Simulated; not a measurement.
# Ir6Hf2, PBE: a self-consistent calculation at fixed positions

Program: an electronic-structure code (development build), plane waves with its own PAW datasets. The cell is a known structure type with other elements put in, then strained and with its atoms displaced. It was generated, and needn't be a real material.

## Input

Lengths are in Å, energies in eV and positions fractional. Keys for the starting density, mixing and convergence are left out.

```yaml
crystal:
  lattice:
    - [5.62942, 0.03738, -0.035906]
    - [-2.782338, 4.942556, -0.040577]
    - [-0.028681, -0.053984, 4.520987]
  atoms:
    - { symbol: Ir, position: [0.79214, 0.629882, 0.230032], spin: 1, spin_axis: [0.47916, 0.58231, -0.65675] }
    - { symbol: Ir, position: [0.187124, 0.845536, 0.816896], spin: 1, spin_axis: [0.78909, -0.61423, 0.00719] }
    - { symbol: Ir, position: [0.317525, 0.144244, 0.280842], spin: 1, spin_axis: [-0.76911, 0.29461, -0.56716] }
    - { symbol: Ir, position: [0.133103, 0.285118, 0.740945], spin: 1, spin_axis: [0.62742, 0.4599, 0.62836] }
    - { symbol: Ir, position: [0.806169, 0.125757, 0.251262], spin: 1, spin_axis: [0.49443, 0.81384, -0.30528] }
    - { symbol: Ir, position: [0.703062, 0.859145, 0.812093], spin: 1, spin_axis: [0.29447, -0.35002, 0.88925] }
    - { symbol: Hf, position: [0.295779, 0.669212, 0.281936] }
    - { symbol: Hf, position: [0.666144, 0.334942, 0.694088] }
kpoints:
  mp_grid: { grid: [4, 4, 4], shift: [0.5, 0.0, 0.0] }
magnetization:
  noncollinear: true
  spin_orbit: false
scf:
  occupations: { method: fermi_dirac }
hamiltonian:
  pseudopotentials: { kind: paw }
  xc: pbe
basis:
  ecutwfc: 420
```

## Result

- Free energy: -103057.2661 eV per cell, -12882.1583 eV per atom (its zero depends on the PAW datasets)
- Energy extrapolated to zero smearing: -103057.1574 eV per cell
- Valence electrons: 154
- k-points at the start of the run: 64
- Spin: spinor wavefunctions, with every site's spin moment under 0.01 μB

Electrons near each atom are the smooth valence density's integral over a sphere (radii in Å: Ir 1.40, Hf 1.40). The spheres may overlap, only waves up to 11 Å⁻¹ are summed, and the values aren't ionic charges.

| Atom | Electrons |
|---|---|
| Ir 1 | 16.22 |
| Ir 2 | 16.23 |
| Ir 3 | 16.26 |
| Ir 4 | 16.17 |
| Ir 5 | 16.29 |
| Ir 6 | 16.33 |
| Hf 7 | 24.28 |
| Hf 8 | 24.41 |

Long-wave Fourier components of the smooth valence density, as its integral over the cell times exp(-iG·r), in electrons:

| h k l | d, Å | Re | Im |
|---|---|---|---|
| 0 1 0 | 4.960 | 0.36 | -1.74 |
| 1 0 0 | 4.923 | -4.10 | 1.81 |
| 1 -1 0 | 4.869 | -10.3 | -3.84 |
| 0 0 1 | 4.520 | -2.95 | -2.69 |
| 0 1 -1 | 3.381 | -9.20 | 9.92 |
| 1 0 -1 | 3.368 | 19.5 | -0.96 |
| 1 -1 1 | 3.314 | 15.3 | 7.46 |
| 1 -1 -1 | 3.311 | -5.41 | -1.91 |
| 0 1 1 | 3.302 | 25.1 | 15.2 |
| 1 0 1 | 3.292 | -8.35 | 3.85 |
| 1 1 0 | 2.867 | 16.7 | -2.21 |
| 1 -2 0 | 2.835 | 15.3 | 12.5 |
| 2 -1 0 | 2.814 | 12.9 | 14.9 |
| 0 2 0 | 2.480 | -29.3 | -4.58 |

This state isn't known to be the ground state.
